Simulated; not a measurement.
# P2In2Tm2, r2SCAN: a self-consistent calculation at fixed positions

Program: an electronic-structure code (development build), plane waves with its own PAW datasets. The cell is a known structure type with other elements put in, at an estimated volume. It was generated, and needn't be a real material.

## Input

Lengths are in Å, energies in eV and positions fractional. Keys for the starting density, mixing and convergence are left out.

```yaml
crystal:
  lattice:
    - [0.0, 3.969734, 0.0]
    - [3.969734, 0.0, 0.0]
    - [1.984867, 1.984867, -8.242523]
  atoms:
    - { symbol: P, position: [0.5, 0.0, 0.0] }
    - { symbol: P, position: [0.0, 0.5, 0.0] }
    - { symbol: In, position: [0.3095, 0.3095, 0.381] }
    - { symbol: In, position: [0.6905, 0.6905, 0.619] }
    - { symbol: Tm, position: [0.1145, 0.1145, 0.771] }
    - { symbol: Tm, position: [0.8855, 0.8855, 0.229] }
kpoints:
  mp_grid: { grid: [5, 5, 3], shift: [0.0, 0.0, 0.0] }
magnetization:
  spin_polarized: false
scf:
  occupations: { method: fermi_dirac }
  lower_state_search: standard
hamiltonian:
  pseudopotentials: { kind: paw }
  xc: r2scan
basis:
  ecutwfc: 500
```

## Result

- Free energy: -38588.7612 eV per cell, -6431.4602 eV per atom (its zero depends on the PAW datasets)
- Energy extrapolated to zero smearing: -38588.4792 eV per cell
- Valence electrons: 82
- k-points at the start of the run: 24
- Spin: not polarised

Electrons near each atom are the smooth valence density's integral over a sphere (radii in Å: P 1.39, In 1.40, Tm 1.40). The spheres may overlap, only waves up to 11 Å⁻¹ are summed, and the values aren't ionic charges.

| Atom | Electrons |
|---|---|
| P 1 | 4.50 |
| P 2 | 4.50 |
| In 3 | 11.50 |
| In 4 | 11.50 |
| Tm 5 | 21.06 |
| Tm 6 | 21.06 |

Long-wave Fourier components of the smooth valence density, as its integral over the cell times exp(-iG·r), in electrons:

| h k l | d, Å | Re | Im |
|---|---|---|---|
| 0 0 1 | 8.242 | -2.98 | 0.00 |
| 0 0 2 | 4.121 | -28.2 | 0.00 |
| 0 1 0 | 3.859 | 20.2 | 0.00 |
| 0 1 1 | 3.859 | 20.2 | 0.00 |
| 1 0 0 | 3.859 | 20.2 | 0.00 |
| 1 0 1 | 3.859 | 20.2 | 0.00 |
| 0 1 2 | 3.218 | -3.66 | 0.00 |
| 0 1 -1 | 3.218 | -3.66 | 0.00 |
| 1 0 2 | 3.218 | -3.66 | 0.00 |
| 1 0 -1 | 3.218 | -3.66 | 0.00 |
| 1 1 1 | 2.807 | 41.3 | 0.00 |
| 1 -1 0 | 2.807 | 41.3 | 0.00 |
| 0 0 3 | 2.748 | -0.41 | 0.00 |
| 1 1 0 | 2.657 | -8.53 | 0.00 |

This state isn't known to be the ground state.
